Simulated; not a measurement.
# Mg8Sb8Ba4As, PBE: a self-consistent calculation at fixed positions

Program: an electronic-structure code (development build), plane waves with its own PAW datasets. The cell is a crystal's, with a point defect. It was generated, and needn't be a real material.

## Input

Lengths are in Å, energies in eV and positions fractional. Keys for the starting density, mixing and convergence are left out.

```yaml
crystal:
  lattice:
    - [4.718072, 8.164552, 0.003402]
    - [-4.720287, 8.165831, 0.002022]
    - [0.001172, 0.002659, 8.018353]
  atoms:
    - { symbol: Mg, position: [0.168036, 0.168745, 0.621464] }
    - { symbol: Mg, position: [0.168899, 0.667051, 0.621412] }
    - { symbol: Mg, position: [0.665389, 0.166932, 0.630822] }
    - { symbol: Mg, position: [0.664175, 0.665527, 0.629444] }
    - { symbol: Mg, position: [0.331778, 0.333128, 0.37441] }
    - { symbol: Mg, position: [0.332491, 0.837398, 0.377854] }
    - { symbol: Mg, position: [0.843905, 0.329472, 0.377575] }
    - { symbol: Mg, position: [0.829536, 0.831256, 0.370169] }
    - { symbol: Sb, position: [0.164921, 0.172861, 0.271786] }
    - { symbol: Sb, position: [0.17297, 0.676114, 0.2702] }
    - { symbol: Sb, position: [0.661751, 0.174324, 0.264455] }
    - { symbol: Sb, position: [0.663672, 0.669692, 0.275588] }
    - { symbol: Sb, position: [0.332084, 0.337843, 0.737248] }
    - { symbol: Sb, position: [0.331924, 0.837883, 0.734296] }
    - { symbol: Sb, position: [0.837816, 0.331256, 0.737393] }
    - { symbol: Sb, position: [0.828832, 0.839274, 0.734418] }
    - { symbol: Ba, position: [0.009755, 0.996075, 0.00256] }
    - { symbol: Ba, position: [0.001592, 0.499879, 0.001793] }
    - { symbol: Ba, position: [0.496049, 0.001979, 0.004344] }
    - { symbol: Ba, position: [0.508344, 0.495254, 0.997993] }
    - { symbol: As, position: [0.584892, 0.948806, 0.543562] }
kpoints:
  mp_grid: { grid: [3, 3, 3], shift: [0.5, 0.5, 0.5] }
magnetization:
  spin_polarized: false
scf:
  occupations: { method: fermi_dirac }
  lower_state_search: "off"
hamiltonian:
  pseudopotentials: { kind: paw }
  xc: pbe
basis:
  ecutwfc: 420
```

## Result

- Free energy: -95933.4905 eV per cell, -4568.2615 eV per atom (its zero depends on the PAW datasets)
- Energy extrapolated to zero smearing: -95933.4055 eV per cell
- Valence electrons: 255
- k-points at the start of the run: 14
- Spin: not polarised

Electrons near each atom are the smooth valence density's integral over a sphere (radii in Å: Mg 1.40, Sb 1.40, Ba 1.40, As 1.40). The spheres may overlap, only waves up to 11 Å⁻¹ are summed, and the values aren't ionic charges.

| Atom | Electrons |
|---|---|
| Mg 1 | 8.93 |
| Mg 2 | 8.91 |
| Mg 3 | 8.99 |
| Mg 4 | 9.06 |
| Mg 5 | 8.91 |
| Mg 6 | 8.95 |
| Mg 7 | 8.91 |
| Mg 8 | 9.07 |
| Sb 9 | 13.31 |
| Sb 10 | 13.28 |
| Sb 11 | 13.25 |
| Sb 12 | 13.28 |
| Sb 13 | 13.26 |
| Sb 14 | 13.27 |
| Sb 15 | 13.27 |
| Sb 16 | 13.33 |
| Ba 17 | 7.38 |
| Ba 18 | 7.37 |
| Ba 19 | 7.38 |
| Ba 20 | 7.38 |
| As 21 | 14.26 |

Long-wave Fourier components of the smooth valence density, as its integral over the cell times exp(-iG·r), in electrons:

| h k l | d, Å | Re | Im |
|---|---|---|---|
| 0 1 0 | 8.173 | 14.0 | 3.56 |
| 1 0 0 | 8.171 | -12.9 | 5.62 |
| 1 1 0 | 8.165 | -13.6 | 1.16 |
| 0 0 1 | 8.018 | -44.8 | 3.80 |
| 1 0 1 | 5.725 | 8.12 | -8.62 |
| 0 1 1 | 5.724 | -12.8 | -1.67 |
| 0 1 -1 | 5.723 | -11.3 | -8.24 |
| 1 1 1 | 5.723 | 12.1 | -4.81 |
| 1 0 -1 | 5.721 | 13.3 | -2.33 |
| 1 1 -1 | 5.719 | 14.4 | 2.02 |
| 1 -1 0 | 4.719 | -8.34 | 10.2 |
| 1 2 0 | 4.716 | -12.3 | -0.25 |
| 2 1 0 | 4.715 | 9.15 | -11.4 |
| 0 2 0 | 4.086 | -47.3 | 10.3 |

This state isn't known to be the ground state.
